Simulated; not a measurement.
# Y2As2, PBE: a self-consistent calculation at fixed positions

Program: an electronic-structure code (development build), plane waves with its own PAW datasets. The cell is strained, with displaced atoms. It was generated, and needn't be a real material.

## Input

Lengths are in Å, energies in eV and positions fractional. Keys for the starting density, mixing and convergence are left out.

```yaml
crystal:
  lattice:
    - [-2.840491, 5.755139, 2.961491]
    - [2.847619, -0.009178, 2.986974]
    - [2.88378, 2.921883, -0.045339]
  atoms:
    - { symbol: "Y", position: [0.002358, 0.988783, 0.03811] }
    - { symbol: "Y", position: [0.457825, 0.50328, 0.972416] }
    - { symbol: As, position: [0.224898, 0.752247, 0.491247] }
    - { symbol: As, position: [0.754357, 0.235537, 0.476585] }
kpoints:
  mp_grid: { grid: [3, 5, 5], shift: [0.5, 0.0, 0.5] }
magnetization:
  spin_polarized: false
scf:
  occupations: { method: cold, width: 0.0331 }
  lower_state_search: "off"
hamiltonian:
  pseudopotentials: { kind: paw }
  xc: pbe
basis:
  ecutwfc: 420
```

## Result

- Free energy: -17415.1580 eV per cell, -4353.7895 eV per atom (its zero depends on the PAW datasets)
- Energy extrapolated to zero smearing: -17415.1580 eV per cell
- Valence electrons: 52
- k-points at the start of the run: 38
- Spin: not polarised

Electrons near each atom are the smooth valence density's integral over a sphere (radii in Å: Y 1.40, As 1.40). The spheres may overlap, only waves up to 11 Å⁻¹ are summed, and the values aren't ionic charges.

| Atom | Electrons |
|---|---|
| Y 1 | 8.96 |
| Y 2 | 8.81 |
| As 3 | 14.38 |
| As 4 | 14.15 |

Long-wave Fourier components of the smooth valence density, as its integral over the cell times exp(-iG·r), in electrons:

| h k l | d, Å | Re | Im |
|---|---|---|---|
| 1 0 0 | 6.696 | 2.88 | -2.31 |
| 0 1 0 | 3.597 | 1.22 | 0.66 |
| 1 0 1 | 3.541 | -0.61 | -4.36 |
| 0 1 1 | 3.469 | -2.14 | -2.31 |
| 0 0 1 | 3.423 | -10.1 | -2.64 |
| 1 -1 0 | 3.366 | -10.0 | 0.58 |
| 1 1 1 | 3.355 | -10.1 | -3.13 |
| 2 0 0 | 3.348 | -10.2 | 0.03 |
| 1 1 0 | 3.003 | 30.5 | 3.65 |
| 2 0 1 | 2.901 | 27.7 | 6.39 |
| 1 -1 -1 | 2.864 | 28.9 | -0.14 |
| 1 0 -1 | 2.716 | -2.67 | 0.77 |
| 2 1 1 | 2.680 | -0.58 | -4.23 |
| 2 -1 0 | 2.637 | -3.67 | -3.16 |

This state isn't known to be the ground state.
